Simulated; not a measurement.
# Rh3BeSm, PBE: a self-consistent calculation at fixed positions

Program: an electronic-structure code (development build), plane waves with its own PAW datasets. The cell is a known structure type with other elements put in, then strained and with its atoms displaced. It was generated, and needn't be a real material.

## Input

Lengths are in Å, energies in eV and positions fractional. Keys for the starting density, mixing and convergence are left out.

```yaml
crystal:
  lattice:
    - [4.301699, 0.062245, 0.206177]
    - [0.062245, 4.403575, -0.010882]
    - [0.206177, -0.010882, 4.441853]
  atoms:
    - { symbol: Rh, position: [0.98625, 0.480686, 0.518627] }
    - { symbol: Rh, position: [0.497416, 0.971114, 0.486017] }
    - { symbol: Rh, position: [0.491482, 0.513186, 0.981118] }
    - { symbol: Be, position: [0.494704, 0.522009, 0.519504] }
    - { symbol: Sm, position: [0.003167, 0.016814, 0.983505] }
kpoints:
  mp_grid: { grid: [4, 4, 4], shift: [0.0, 0.5, 0.5] }
magnetization:
  spin_polarized: true
scf:
  occupations: { method: fermi_dirac, width: 0.043 }
hamiltonian:
  pseudopotentials: { kind: paw }
  xc: pbe
basis:
  ecutwfc: 420
```

## Result

- Free energy: -27547.0683 eV per cell, -5509.4137 eV per atom (its zero depends on the PAW datasets)
- Energy extrapolated to zero smearing: -27547.0270 eV per cell
- Valence electrons: 69
- k-points at the start of the run: 32
- Spin: collinear
- Total spin moment of the cell: about 4.5 μB

Electrons near each atom are the smooth valence density's integral over a sphere (radii in Å: Rh 1.40, Be 1.31, Sm 1.40). The spheres may overlap, only waves up to 11 Å⁻¹ are summed, and the values aren't ionic charges. The spin moments are the program's own, from other spheres that don't overlap.

| Atom | Electrons | Spin moment, μB |
|---|---|---|
| Rh 1 | 16.24 | -0.29 |
| Rh 2 | 16.24 | -0.25 |
| Rh 3 | 16.22 | -0.28 |
| Be 4 | 3.38 | 0.01 |
| Sm 5 | 13.74 | 5.30 |

Long-wave Fourier components of the smooth valence density, as its integral over the cell times exp(-iG·r), in electrons:

| h k l | d, Å | Re | Im |
|---|---|---|---|
| 0 0 1 | 4.427 | -3.17 | 3.39 |
| 0 1 0 | 4.402 | -3.29 | 0.90 |
| 1 0 0 | 4.286 | -3.17 | -0.04 |
| 1 0 1 | 3.236 | -1.25 | 0.26 |
| 0 1 -1 | 3.132 | -1.63 | 1.90 |
| 1 1 0 | 3.116 | -1.01 | -6.03 |
| 0 1 1 | 3.111 | -1.01 | -3.55 |
| 1 -1 0 | 3.027 | -1.42 | 4.51 |
| 1 0 -1 | 2.944 | -1.33 | -3.14 |
| 1 1 1 | 2.628 | 35.0 | 4.37 |
| 1 -1 1 | 2.586 | 34.3 | 1.58 |
| 1 1 -1 | 2.475 | 32.4 | 0.92 |
| 1 -1 -1 | 2.420 | 32.1 | -1.56 |
| 0 0 2 | 2.213 | 28.6 | 2.55 |

This state isn't known to be the ground state. An open f shell has many self-consistent states, and a run often ends in a higher one.
